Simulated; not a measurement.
# Si4F8, r2SCAN: a self-consistent calculation at fixed positions

Program: an electronic-structure code (development build), plane waves with its own PAW datasets. The cell is a known structure type with other elements put in, at an estimated volume. It was generated, and needn't be a real material.

## Input

Lengths are in Å, energies in eV and positions fractional. Keys for the starting density, mixing and convergence are left out.

```yaml
crystal:
  lattice:
    - [4.568592, 0.0, 0.0]
    - [0.0, 5.033062, 0.0]
    - [0.0, 0.0, 8.110665]
  atoms:
    - { symbol: Si, position: [0.234, 0.0083, 0.1311] }
    - { symbol: Si, position: [0.266, 0.9917, 0.6311] }
    - { symbol: Si, position: [0.734, 0.4917, 0.8689] }
    - { symbol: Si, position: [0.766, 0.5083, 0.3689] }
    - { symbol: F, position: [0.971, 0.083, 0.982] }
    - { symbol: F, position: [0.529, 0.917, 0.482] }
    - { symbol: F, position: [0.471, 0.417, 0.018] }
    - { symbol: F, position: [0.029, 0.583, 0.518] }
    - { symbol: F, position: [0.067, 0.246, 0.279] }
    - { symbol: F, position: [0.433, 0.754, 0.779] }
    - { symbol: F, position: [0.567, 0.254, 0.721] }
    - { symbol: F, position: [0.933, 0.746, 0.221] }
kpoints:
  mp_grid: { grid: [4, 4, 3], shift: [0.5, 0.5, 0.0] }
magnetization:
  spin_polarized: false
scf:
  occupations: { method: fermi_dirac, width: 0.0369 }
  lower_state_search: "off"
hamiltonian:
  pseudopotentials: { kind: paw }
  xc: r2scan
basis:
  ecutwfc: 500
```

## Result

- Free energy: -9037.0723 eV per cell, -753.0894 eV per atom (its zero depends on the PAW datasets)
- Energy extrapolated to zero smearing: -9037.0723 eV per cell
- Valence electrons: 72
- k-points at the start of the run: 8
- Spin: not polarised

Electrons near each atom are the smooth valence density's integral over a sphere (radii in Å: Si 1.40, F 0.96). The spheres may overlap, only waves up to 11 Å⁻¹ are summed, and the values aren't ionic charges.

| Atom | Electrons |
|---|---|
| Si 1 | 3.70 |
| Si 2 | 3.70 |
| Si 3 | 3.70 |
| Si 4 | 3.70 |
| F 5 | 6.76 |
| F 6 | 6.76 |
| F 7 | 6.76 |
| F 8 | 6.76 |
| F 9 | 6.76 |
| F 10 | 6.76 |
| F 11 | 6.76 |
| F 12 | 6.76 |

Long-wave Fourier components of the smooth valence density, as the integral over the cell of the density times exp(-iG·r), in electrons:

| h k l | d, Å | Re | Im |
|---|---|---|---|
| 0 1 1 | 4.277 | 0.00 | -7.90 |
| 0 1 -1 | 4.277 | 0.00 | -7.90 |
| 0 0 2 | 4.055 | 0.51 | 0.00 |
| 1 0 1 | 3.981 | 0.00 | -19.1 |
| 1 0 -1 | 3.981 | 0.00 | 19.1 |
| 1 1 0 | 3.383 | 0.00 | -1.36 |
| 1 -1 0 | 3.383 | 0.00 | -1.36 |
| 0 1 2 | 3.158 | 0.00 | 0.22 |
| 0 1 -2 | 3.158 | 0.00 | -0.22 |
| 1 1 1 | 3.122 | 18.7 | 9.14 |
| 1 1 -1 | 3.122 | 18.7 | -9.14 |
| 1 -1 1 | 3.122 | 18.7 | -9.14 |
| 1 -1 -1 | 3.122 | 18.7 | 9.14 |
| 1 0 2 | 3.033 | -1.32 | 0.00 |

This state isn't known to be the ground state.
